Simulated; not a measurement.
# Mn2O2I2, PBE: a self-consistent calculation at fixed positions

Program: an electronic-structure code (development build), plane waves with its own PAW datasets. The cell is a known structure type with other elements put in, then strained and with its atoms displaced. It was generated, and needn't be a real material.

## Input

Lengths are in Å, energies in eV and positions fractional. Keys for the starting density, mixing and convergence are left out.

```yaml
crystal:
  lattice:
    - [3.766882, -0.110926, 0.109003]
    - [-0.110926, 3.708745, -0.136009]
    - [0.192155, -0.239762, 6.891417]
  atoms:
    - { symbol: Mn, position: [0.018959, 0.50452, 0.136555] }
    - { symbol: Mn, position: [0.516283, 0.012119, 0.857651] }
    - { symbol: O, position: [0.027972, 0.004579, 0.998835] }
    - { symbol: O, position: [0.511918, 0.471986, 0.997208] }
    - { symbol: I, position: [0.977893, 0.505267, 0.668114] }
    - { symbol: I, position: [0.477473, 0.005815, 0.330928] }
kpoints:
  mp_grid: { grid: [5, 5, 3], shift: [0.0, 0.5, 0.0] }
magnetization:
  spin_polarized: false
scf:
  occupations: { method: gaussian, width: 0.0442 }
  lower_state_search: "off"
hamiltonian:
  pseudopotentials: { kind: paw }
  xc: pbe
basis:
  ecutwfc: 420
```

## Result

- Free energy: -23953.0439 eV per cell, -3992.1740 eV per atom (its zero depends on the PAW datasets)
- Energy extrapolated to zero smearing: -23953.0370 eV per cell
- Valence electrons: 76
- k-points at the start of the run: 38
- Spin: not polarised

Electrons near each atom are the smooth valence density's integral over a sphere (radii in Å: Mn 1.40, O 0.95, I 1.40). The spheres may overlap, only waves up to 11 Å⁻¹ are summed, and the values aren't ionic charges.

| Atom | Electrons |
|---|---|
| Mn 1 | 14.47 |
| Mn 2 | 14.61 |
| O 3 | 5.60 |
| O 4 | 5.62 |
| I 5 | 15.11 |
| I 6 | 15.09 |

Long-wave Fourier components of the smooth valence density, as its integral over the cell times exp(-iG·r), in electrons:

| h k l | d, Å | Re | Im |
|---|---|---|---|
| 0 0 1 | 6.870 | 14.1 | 0.42 |
| 1 0 0 | 3.758 | -0.08 | -0.71 |
| 0 1 0 | 3.697 | 0.04 | -1.59 |
| 0 0 2 | 3.435 | -6.15 | 0.02 |
| 1 0 1 | 3.374 | -4.42 | 1.61 |
| 0 1 -1 | 3.354 | -0.44 | 1.13 |
| 1 0 -1 | 3.225 | 4.64 | -2.62 |
| 0 1 1 | 3.166 | 0.07 | -3.32 |
| 1 -1 0 | 2.713 | -29.4 | -3.68 |
| 0 1 -2 | 2.608 | -2.22 | -34.1 |
| 1 0 2 | 2.606 | 0.78 | -33.8 |
| 1 -1 1 | 2.604 | 4.70 | 0.52 |
| 1 1 0 | 2.564 | -28.0 | 0.86 |
| 1 0 -2 | 2.470 | 0.65 | 31.5 |

This state isn't known to be the ground state.
